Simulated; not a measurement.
# Mg3Sb9, a composed functional: a self-consistent calculation at fixed positions

Program: an electronic-structure code (development build), plane waves with its own PAW datasets. The cell is a known structure type with other elements put in, then strained and with its atoms displaced. It was generated, and needn't be a real material.

## Input

Lengths are in Å, energies in eV and positions fractional. Keys for the starting density, mixing and convergence are left out.

```yaml
crystal:
  lattice:
    - [-0.072426, 6.395716, -0.028112]
    - [6.376904, -0.072426, 0.037568]
    - [3.10573, 3.196448, -7.960124]
  atoms:
    - { symbol: Mg, position: [0.009512, 0.989183, 0.99977] }
    - { symbol: Sb, position: [0.610074, 0.314656, 0.790093] }
    - { symbol: Sb, position: [0.701658, 0.405024, 0.215347] }
    - { symbol: Sb, position: [0.596922, 0.920425, 0.792738] }
    - { symbol: Sb, position: [0.097851, 0.390838, 0.208776] }
    - { symbol: Sb, position: [0.501247, 0.50352, 0.011501] }
    - { symbol: Sb, position: [0.789309, 0.571324, 0.434119] }
    - { symbol: Sb, position: [0.458829, 0.227313, 0.534068] }
    - { symbol: Sb, position: [0.77735, 0.999272, 0.44207] }
    - { symbol: Sb, position: [0.000605, 0.226591, 0.55049] }
    - { symbol: Mg, position: [0.366757, 0.872172, 0.262243] }
    - { symbol: Mg, position: [0.130326, 0.632818, 0.74311] }
kpoints:
  mp_grid: { grid: [3, 3, 3], shift: [0.0, 0.0, 0.0] }
magnetization:
  spin_polarized: false
scf:
  occupations: { method: fermi_dirac }
  lower_state_search: "off"
hamiltonian:
  pseudopotentials: { kind: paw }
  xc: { exchange: r2scan, correlation: pbesol }
basis:
  ecutwfc: 500
```

## Result

- Free energy: -64343.7510 eV per cell, -5361.9793 eV per atom (its zero depends on the PAW datasets)
- Energy extrapolated to zero smearing: -64343.6182 eV per cell
- Valence electrons: 165
- k-points at the start of the run: 14
- Spin: not polarised

Electrons near each atom are the smooth valence density's integral over a sphere (radii in Å: Mg 1.40, Sb 1.40). The spheres may overlap, only waves up to 11 Å⁻¹ are summed, and the values aren't ionic charges.

| Atom | Electrons |
|---|---|
| Mg 1 | 8.60 |
| Sb 2 | 13.40 |
| Sb 3 | 13.56 |
| Sb 4 | 13.40 |
| Sb 5 | 13.52 |
| Sb 6 | 13.54 |
| Sb 7 | 13.40 |
| Sb 8 | 13.46 |
| Sb 9 | 13.46 |
| Sb 10 | 13.38 |
| Mg 11 | 8.59 |
| Mg 12 | 8.57 |

Long-wave Fourier components of the smooth valence density, as its integral over the cell times exp(-iG·r), in electrons:

| h k l | d, Å | Re | Im |
|---|---|---|---|
| 0 0 1 | 7.964 | -16.4 | -4.30 |
| 1 0 1 | 5.952 | -12.2 | -28.7 |
| 0 1 0 | 5.943 | -13.1 | -26.8 |
| 1 0 0 | 5.917 | -11.8 | 28.5 |
| 0 1 1 | 5.895 | -12.8 | 30.1 |
| 1 -1 0 | 4.567 | -4.11 | -1.97 |
| 1 1 1 | 4.465 | -2.65 | 0.16 |
| 0 1 -1 | 4.103 | -9.62 | -0.76 |
| 1 0 2 | 4.102 | -11.5 | -2.02 |
| 1 0 -1 | 4.068 | -9.92 | -1.23 |
| 0 1 2 | 4.057 | -6.41 | 2.13 |
| 1 -1 1 | 3.986 | 8.60 | -3.63 |
| 0 0 2 | 3.982 | -1.04 | 4.08 |
| 1 -1 -1 | 3.937 | 10.4 | 2.99 |

This state isn't known to be the ground state.
